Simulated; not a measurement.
# Ag8Nd8, PBE: a self-consistent calculation at fixed positions

Program: an electronic-structure code (development build), plane waves with its own PAW datasets. The cell is strained, with displaced atoms. It was generated, and needn't be a real material.

## Input

Lengths are in Å, energies in eV and positions fractional. Keys for the starting density, mixing and convergence are left out.

```yaml
crystal:
  lattice:
    - [3.72504, -3.696985, -3.689832]
    - [7.472713, 3.811967, -0.092349]
    - [-0.119882, -3.756899, 7.319695]
  atoms:
    - { symbol: Ag, position: [0.987221, 0.009637, 0.022695] }
    - { symbol: Ag, position: [0.042799, 0.508943, 0.478261] }
    - { symbol: Ag, position: [0.529169, 0.739292, 0.252893] }
    - { symbol: Ag, position: [0.74855, 0.114242, 0.383741] }
    - { symbol: Ag, position: [0.48985, 0.254877, 0.748937] }
    - { symbol: Ag, position: [0.257819, 0.348131, 0.123987] }
    - { symbol: Ag, position: [0.798801, 0.598392, 0.879418] }
    - { symbol: Ag, position: [0.251917, 0.838884, 0.608155] }
    - { symbol: Nd, position: [0.730666, 0.382288, 0.132866] }
    - { symbol: Nd, position: [0.021907, 0.763799, 0.222968] }
    - { symbol: Nd, position: [0.74723, 0.854873, 0.623508] }
    - { symbol: Nd, position: [0.468649, 0.000348, 0.990598] }
    - { symbol: Nd, position: [0.283785, 0.130343, 0.387978] }
    - { symbol: Nd, position: [0.997776, 0.236705, 0.78064] }
    - { symbol: Nd, position: [0.500254, 0.494862, 0.498153] }
    - { symbol: Nd, position: [0.286143, 0.641664, 0.902268] }
kpoints:
  mp_grid: { grid: [3, 3, 3], shift: [0.0, 0.0, 0.5] }
magnetization:
  spin_polarized: false
scf:
  occupations: { method: fermi_dirac }
  lower_state_search: "off"
hamiltonian:
  pseudopotentials: { kind: paw }
  xc: pbe
basis:
  ecutwfc: 420
```

## Result

- Free energy: -119362.0414 eV per cell, -7460.1276 eV per atom (its zero depends on the PAW datasets)
- Energy extrapolated to zero smearing: -119359.5452 eV per cell
- Valence electrons: 264
- k-points at the start of the run: 14
- Spin: not polarised

Electrons near each atom are the smooth valence density's integral over a sphere (radii in Å: Ag 1.40, Nd 1.40). The spheres may overlap, only waves up to 11 Å⁻¹ are summed, and the values aren't ionic charges.

| Atom | Electrons |
|---|---|
| Ag 1 | 18.16 |
| Ag 2 | 18.09 |
| Ag 3 | 18.17 |
| Ag 4 | 18.09 |
| Ag 5 | 18.11 |
| Ag 6 | 18.16 |
| Ag 7 | 18.12 |
| Ag 8 | 18.12 |
| Nd 9 | 11.55 |
| Nd 10 | 11.56 |
| Nd 11 | 11.51 |
| Nd 12 | 11.55 |
| Nd 13 | 11.55 |
| Nd 14 | 11.54 |
| Nd 15 | 11.57 |
| Nd 16 | 11.57 |

Long-wave Fourier components of the smooth valence density, as its integral over the cell times exp(-iG·r), in electrons:

| h k l | d, Å | Re | Im |
|---|---|---|---|
| 0 1 0 | 7.972 | -2.53 | 0.66 |
| 0 0 1 | 7.830 | 2.61 | -6.77 |
| 0 1 -1 | 6.149 | -0.02 | -3.42 |
| 1 0 0 | 6.055 | -2.79 | -5.08 |
| 1 1 0 | 5.416 | 0.47 | 6.32 |
| 1 0 -1 | 5.364 | 6.53 | 2.82 |
| 1 1 -1 | 5.273 | -0.69 | -11.2 |
| 0 1 1 | 5.154 | 1.39 | -7.86 |
| 1 -1 0 | 4.388 | 1.55 | -2.19 |
| 1 0 1 | 4.367 | 7.57 | 2.18 |
| 0 2 0 | 3.986 | -8.21 | -5.51 |
| 1 1 1 | 3.927 | -0.15 | -9.18 |
| 1 -1 -1 | 3.922 | 1.91 | -0.07 |
| 0 0 2 | 3.915 | 9.33 | 1.41 |

This state isn't known to be the ground state.
